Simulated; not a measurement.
# BiS2Sb2, a composed functional: a self-consistent calculation at fixed positions

Program: an electronic-structure code (development build), plane waves with its own PAW datasets. The cell is a known structure type with other elements put in, then strained and with its atoms displaced. It was generated, and needn't be a real material.

## Input

Lengths are in Å, energies in eV and positions fractional. Keys for the starting density, mixing and convergence are left out.

```yaml
crystal:
  lattice:
    - [-2.043395, 3.473904, 4.580621]
    - [4.14141, 0.083036, -0.037984]
    - [2.176316, 3.599675, -4.613806]
  atoms:
    - { symbol: Bi, position: [0.033719, 0.9807, 0.949167] }
    - { symbol: S, position: [0.684014, 0.150925, 0.251586] }
    - { symbol: S, position: [0.233515, 0.745787, 0.667123] }
    - { symbol: Sb, position: [0.68861, 0.475585, 0.699482] }
    - { symbol: Sb, position: [0.354811, 0.538119, 0.308156] }
kpoints:
  mp_grid: { grid: [2, 3, 2], shift: [0, 0, 0] }
magnetization:
  spin_polarized: false
scf:
  occupations: { method: fermi_dirac, width: 0.0265 }
hamiltonian:
  pseudopotentials: { kind: paw }
  xc:
    exchange: hjs_pbesol
    correlation: pbesol
    exx: { coeff: 0.217, omega: 0.154 }
basis:
  ecutwfc: 420
```

## Result

The hybrid ran on the mesh above. Its free energy and density were then corrected to a 3×5×3 mesh, by adding the change that a PBEsol run showed between the two meshes.

- Free energy: -26916.5225 eV per cell, -5383.3045 eV per atom (its zero depends on the PAW datasets)
- Valence electrons: 57
- k-points at the start of the run: 8
- Spin: not polarised

Electrons near each atom are the smooth valence density's integral over a sphere (radii in Å: Bi 1.40, S 1.32, Sb 1.40). The spheres may overlap, only waves up to 11 Å⁻¹ are summed, and the values aren't ionic charges.

| Atom | Electrons |
|---|---|
| Bi 1 | 12.74 |
| S 2 | 5.09 |
| S 3 | 5.07 |
| Sb 4 | 13.02 |
| Sb 5 | 13.01 |

Long-wave Fourier components of the smooth valence density, as its integral over the cell times exp(-iG·r), in electrons:

| h k l | d, Å | Re | Im |
|---|---|---|---|
| 0 0 1 | 5.619 | 0.70 | 3.40 |
| 1 0 0 | 5.572 | -1.93 | -1.19 |
| 1 0 -1 | 4.577 | 24.2 | -8.11 |
| 1 -1 -1 | 3.796 | -12.2 | -4.67 |
| 0 1 0 | 3.747 | -8.66 | 2.67 |
| 0 1 1 | 3.633 | 13.0 | -0.46 |
| 1 0 1 | 3.535 | 2.00 | 6.29 |
| 1 -1 0 | 3.513 | 8.40 | -3.12 |
| 1 -1 -2 | 2.874 | 13.9 | -8.90 |
| 1 1 0 | 2.819 | 21.6 | -0.24 |
| 1 0 -2 | 2.811 | 5.01 | -6.08 |
| 0 0 2 | 2.810 | -10.4 | 3.12 |
| 2 -1 -1 | 2.801 | 16.9 | -7.46 |
| 2 0 -1 | 2.793 | -2.68 | -1.56 |

This state isn't known to be the ground state.
